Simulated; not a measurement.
# AuTmSnK4HgP2, a composed functional: a self-consistent calculation at fixed positions

Program: an electronic-structure code (development build), plane waves with its own PAW datasets. The cell is a stack of two films. It was generated, and needn't be a real material.

## Input

Lengths are in Å, energies in eV and positions fractional. Keys for the starting density, mixing and convergence are left out.

```yaml
crystal:
  lattice:
    - [5.2126, 0.095395, 0.051264]
    - [2.688915, 4.36432, -0.038553]
    - [0.144162, -0.208419, 14.861348]
  atoms:
    - { symbol: Au, position: [0.959546, 0.654795, 0.121988] }
    - { symbol: Tm, position: [0.237526, 0.967903, 0.152157] }
    - { symbol: Sn, position: [0.606645, 0.275884, 0.059283] }
    - { symbol: K, position: [0.91048, 0.692551, 0.301458] }
    - { symbol: K, position: [0.860247, 0.727189, 0.796978] }
    - { symbol: Hg, position: [0.180423, 0.079416, 0.923136] }
    - { symbol: P, position: [0.499177, 0.392129, 0.349846] }
    - { symbol: P, position: [0.15105, 0.087415, 0.718596] }
    - { symbol: K, position: [0.501132, 0.454195, 0.62871] }
    - { symbol: K, position: [0.161817, 0.157416, 0.45048] }
kpoints:
  mp_grid: { grid: [4, 4, 2], shift: [0.0, 0.0, 0.5] }
magnetization:
  spin_polarized: true
scf:
  occupations: { method: fermi_dirac }
hamiltonian:
  pseudopotentials: { kind: paw }
  xc:
    exchange: { pbe: { weight: 1.0, kappa: 0.93, mu: 0.1852 } }
    correlation: pbe
basis:
  ecutwfc: 420
```

## Result

- Free energy: -53342.2280 eV per cell, -5334.2228 eV per atom (its zero depends on the PAW datasets)
- Energy extrapolated to zero smearing: -53341.9968 eV per cell
- Valence electrons: 122
- k-points at the start of the run: 16
- Spin: collinear
- Total spin moment of the cell: about 1.2 μB

Electrons near each atom are the smooth valence density's integral over a sphere (radii in Å: Au 1.40, Tm 1.40, Sn 1.40, K 1.40, Hg 1.40, P 1.39). The spheres may overlap, only waves up to 11 Å⁻¹ are summed, and the values aren't ionic charges. The spin moments are the program's own, from other spheres that don't overlap.

| Atom | Electrons | Spin moment, μB |
|---|---|---|
| Au 1 | 17.91 | 0.00 |
| Tm 2 | 20.82 | 1.32 |
| Sn 3 | 12.16 | 0.01 |
| K 4 | 8.04 | 0.01 |
| K 5 | 7.88 | -0.01 |
| Hg 6 | 18.47 | 0.00 |
| P 7 | 4.20 | 0.16 |
| P 8 | 4.19 | -0.28 |
| K 9 | 7.86 | -0.01 |
| K 10 | 7.85 | 0.00 |

Long-wave Fourier components of the smooth valence density, as its integral over the cell times exp(-iG·r), in electrons:

| h k l | d, Å | Re | Im |
|---|---|---|---|
| 0 0 1 | 14.854 | 38.1 | -22.6 |
| 0 0 2 | 7.427 | 0.79 | -22.4 |
| 0 0 3 | 4.951 | -15.1 | -16.4 |
| 1 1 0 | 4.536 | -3.80 | -14.8 |
| 1 0 0 | 4.386 | 19.7 | -22.3 |
| 1 1 1 | 4.341 | 2.35 | -3.56 |
| 1 1 -1 | 4.335 | -6.42 | -10.6 |
| 0 1 0 | 4.313 | 16.2 | -0.27 |
| 1 0 1 | 4.244 | 7.53 | -16.0 |
| 0 1 -1 | 4.175 | 6.63 | 4.23 |
| 1 0 -1 | 4.170 | 15.7 | -0.77 |
| 0 1 1 | 4.110 | 27.5 | 0.98 |
| 1 1 2 | 3.875 | 15.8 | -16.6 |
| 1 1 -2 | 3.867 | -0.15 | 5.17 |

This state isn't known to be the ground state. An open f shell has many self-consistent states, and a run often ends in a higher one.
